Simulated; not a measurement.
# KO2Pr, PBE: a self-consistent calculation at fixed positions

Program: an electronic-structure code (development build), plane waves with its own PAW datasets. The cell matches entry 1527249 of the Crystallography Open Database, at 1.008 times its volume per atom.

## Input

Lengths are in Å, energies in eV and positions fractional. Keys for the starting density, mixing and convergence are left out.

```yaml
crystal:
  lattice:
    - [1.824988, 3.16097, 0.0]
    - [-1.824988, 3.16097, 0.0]
    - [0.0, -2.10731, 6.233709]
  atoms:
    - { symbol: K, position: [0.0, 0.0, 0.0] }
    - { symbol: O, position: [0.23, 0.23, 0.69] }
    - { symbol: O, position: [0.77, 0.77, 0.31] }
    - { symbol: Pr, position: [0.5, 0.5, 0.5] }
kpoints:
  mp_grid: { grid: [6, 6, 3], shift: [0.5, 0.5, 0.5] }
magnetization:
  spin_polarized: false
scf:
  occupations: { method: fermi_dirac }
  lower_state_search: "off"
hamiltonian:
  pseudopotentials: { kind: paw }
  xc: pbe
basis:
  ecutwfc: 420
```

## Result

- Free energy: -9612.1400 eV per cell, -2403.0350 eV per atom (its zero depends on the PAW datasets)
- Energy extrapolated to zero smearing: -9611.9255 eV per cell
- Valence electrons: 34
- k-points at the start of the run: 33
- Spin: not polarised

Electrons near each atom are the smooth valence density's integral over a sphere (radii in Å: K 1.40, O 0.95, Pr 1.40). The spheres may overlap, only waves up to 11 Å⁻¹ are summed, and the values aren't ionic charges.

| Atom | Electrons |
|---|---|
| K 1 | 7.88 |
| O 2 | 5.62 |
| O 3 | 5.62 |
| Pr 4 | 10.51 |

Long-wave Fourier components of the smooth valence density, as its integral over the cell times exp(-iG·r), in electrons:

| h k l | d, Å | Re | Im |
|---|---|---|---|
| 0 0 1 | 6.234 | -7.05 | 0.00 |
| 0 0 2 | 3.117 | 4.35 | 0.00 |
| 1 0 0 | 3.117 | 0.50 | 0.00 |
| 0 1 0 | 3.117 | 0.50 | 0.00 |
| 1 1 -1 | 3.117 | 0.50 | 0.00 |
| 1 0 -1 | 2.994 | 1.84 | 0.00 |
| 0 1 -1 | 2.994 | 1.84 | 0.00 |
| 1 1 0 | 2.994 | 1.84 | 0.00 |
| 1 0 1 | 2.619 | 16.3 | 0.00 |
| 0 1 1 | 2.619 | 16.3 | 0.00 |
| 1 1 -2 | 2.619 | 16.3 | 0.00 |
| 1 0 -2 | 2.414 | 4.48 | 0.00 |
| 0 1 -2 | 2.414 | 4.48 | 0.00 |
| 1 1 1 | 2.414 | 4.48 | 0.00 |

This state isn't known to be the ground state.
